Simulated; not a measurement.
# Cs2Cl6Mg2, B3LYP: a self-consistent calculation at fixed positions

Program: an electronic-structure code (development build), plane waves with its own PAW datasets. The cell is a known structure type with other elements put in, at an estimated volume. It was generated, and needn't be a real material.

## Input

Lengths are in Å, energies in eV and positions fractional. Keys for the starting density, mixing and convergence are left out.

```yaml
crystal:
  lattice:
    - [3.674111, 6.363748, 0.0]
    - [-3.674111, 6.363748, 0.0]
    - [0.0, 0.0, 6.125209]
  atoms:
    - { symbol: Cs, position: [0.3333, 0.3334, 0.75] }
    - { symbol: Cs, position: [0.6666, 0.6667, 0.25] }
    - { symbol: Cl, position: [0.15754, 0.15754, 0.25] }
    - { symbol: Cl, position: [0.84246, 0.31508, 0.75] }
    - { symbol: Cl, position: [0.68492, 0.15754, 0.25] }
    - { symbol: Cl, position: [0.84246, 0.84246, 0.75] }
    - { symbol: Cl, position: [0.15754, 0.68492, 0.25] }
    - { symbol: Cl, position: [0.31508, 0.84246, 0.75] }
    - { symbol: Mg, position: [0.0, 0.0, 0.0] }
    - { symbol: Mg, position: [0.0, 0.0, 0.5] }
kpoints:
  mp_grid: { grid: [2, 2, 2], shift: [0, 0, 0] }
magnetization:
  spin_polarized: false
scf:
  occupations: { method: fermi_dirac }
hamiltonian:
  pseudopotentials: { kind: paw }
  xc: b3lyp
basis:
  ecutwfc: 420
```

## Result

The hybrid ran on the mesh above. Its free energy and density were then corrected to a 3×3×3 mesh, by adding the change that a BLYP run showed between the two meshes.

- Free energy: -21758.6900 eV per cell, -2175.8690 eV per atom (its zero depends on the PAW datasets)
- Valence electrons: 80
- k-points at the start of the run: 6
- Spin: not polarised

Electrons near each atom are the smooth valence density's integral over a sphere (radii in Å: Cs 1.40, Cl 1.28, Mg 1.40). The spheres may overlap, only waves up to 11 Å⁻¹ are summed, and the values aren't ionic charges.

| Atom | Electrons |
|---|---|
| Cs 1 | 6.67 |
| Cs 2 | 6.67 |
| Cl 3 | 6.28 |
| Cl 4 | 6.28 |
| Cl 5 | 6.28 |
| Cl 6 | 6.28 |
| Cl 7 | 6.28 |
| Cl 8 | 6.28 |
| Mg 9 | 9.00 |
| Mg 10 | 9.00 |

Long-wave Fourier components of the smooth valence density, as its integral over the cell times exp(-iG·r), in electrons:

| h k l | d, Å | Re | Im |
|---|---|---|---|
| 1 1 0 | 6.364 | 19.5 | 0.00 |
| 0 1 0 | 6.364 | 19.5 | 0.00 |
| 1 0 0 | 6.364 | 19.5 | 0.00 |
| 1 1 1 | 4.413 | -1.14 | 0.00 |
| 1 1 -1 | 4.413 | 1.14 | 0.00 |
| 0 1 1 | 4.413 | 1.14 | 0.00 |
| 0 1 -1 | 4.413 | -1.14 | 0.00 |
| 1 0 1 | 4.413 | 1.14 | 0.00 |
| 1 0 -1 | 4.413 | -1.14 | 0.00 |
| 1 2 0 | 3.674 | 14.8 | 0.00 |
| 2 1 0 | 3.674 | 14.8 | 0.00 |
| 1 -1 0 | 3.674 | 14.8 | 0.01 |
| 2 2 0 | 3.182 | -0.29 | 0.00 |
| 0 2 0 | 3.182 | -0.29 | 0.00 |

This state isn't known to be the ground state.
